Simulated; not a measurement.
# Ag5Ba2LaS6, PBE: a self-consistent calculation at fixed positions

Program: an electronic-structure code (development build), plane waves with its own PAW datasets. The cell is a slab in vacuum. It was generated, and needn't be a real material.

## Input

Lengths are in Å, energies in eV and positions fractional. Keys for the starting density, mixing and convergence are left out.

```yaml
crystal:
  lattice:
    - [4.238186, 0.0, 0.0]
    - [-2.243213, 6.993288, 0.0]
    - [0.0, 0.0, 24.154857]
  atoms:
    - { symbol: Ag, position: [0.042055, 0.084311, 0.175872] }
    - { symbol: Ag, position: [0.021217, 0.067014, 0.412941] }
    - { symbol: Ag, position: [0.016806, 0.080601, 0.293421] }
    - { symbol: Ba, position: [0.271502, 0.613269, 0.429563] }
    - { symbol: Ba, position: [0.758766, 0.53722, 0.15766] }
    - { symbol: La, position: [0.50631, 0.018244, 0.060114] }
    - { symbol: S, position: [0.176828, 0.374389, 0.247012] }
    - { symbol: S, position: [0.864105, 0.771825, 0.340476] }
    - { symbol: S, position: [0.120979, 0.280599, 0.081888] }
    - { symbol: S, position: [0.858501, 0.738447, 0.037755] }
    - { symbol: Ag, position: [0.366231, 0.766414, 0.274344] }
    - { symbol: Ag, position: [0.689569, 0.37817, 0.309433] }
    - { symbol: S, position: [0.430034, 0.872576, 0.174825] }
    - { symbol: S, position: [0.624959, 0.28045, 0.41309] }
kpoints:
  mp_grid: { grid: [5, 3, 1], shift: [0.0, 0.5, 0.0] }
magnetization:
  spin_polarized: false
scf:
  occupations: { method: fermi_dirac }
  lower_state_search: "off"
hamiltonian:
  pseudopotentials: { kind: paw }
  xc: pbe
basis:
  ecutwfc: 420
```

## Result

- Free energy: -61526.1086 eV per cell, -4394.7220 eV per atom (its zero depends on the PAW datasets)
- Energy extrapolated to zero smearing: -61526.0573 eV per cell
- Valence electrons: 162
- k-points at the start of the run: 8
- Spin: not polarised

Electrons near each atom are the smooth valence density's integral over a sphere (radii in Å: Ag 1.40, Ba 1.40, La 1.40, S 1.32). The spheres may overlap, only waves up to 11 Å⁻¹ are summed, and the values aren't ionic charges.

| Atom | Electrons |
|---|---|
| Ag 1 | 18.06 |
| Ag 2 | 17.97 |
| Ag 3 | 18.15 |
| Ba 4 | 7.33 |
| Ba 5 | 7.35 |
| La 6 | 8.16 |
| S 7 | 5.40 |
| S 8 | 5.32 |
| S 9 | 5.32 |
| S 10 | 5.20 |
| Ag 11 | 17.99 |
| Ag 12 | 18.01 |
| S 13 | 5.36 |
| S 14 | 5.27 |

Long-wave Fourier components of the smooth valence density, as its integral over the cell times exp(-iG·r), in electrons:

| h k l | d, Å | Re | Im |
|---|---|---|---|
| 0 0 1 | 24.155 | -10.3 | -121 |
| 0 0 2 | 12.077 | -40.7 | 18.9 |
| 0 0 3 | 8.052 | 18.9 | -5.73 |
| 0 1 0 | 6.993 | 28.9 | -13.1 |
| 0 1 1 | 6.717 | -7.44 | -13.9 |
| 0 1 -1 | 6.717 | 13.5 | 25.7 |
| 0 1 2 | 6.052 | 2.53 | -1.23 |
| 0 1 -2 | 6.052 | -6.35 | 5.57 |
| 0 0 4 | 6.039 | 0.10 | -10.4 |
| 0 1 3 | 5.280 | -13.2 | -7.16 |
| 0 1 -3 | 5.280 | 3.99 | 8.84 |
| 0 0 5 | 4.831 | -8.39 | -16.7 |
| 0 1 4 | 4.571 | -1.54 | 22.8 |
| 0 1 -4 | 4.571 | -6.29 | 2.85 |

This state isn't known to be the ground state.
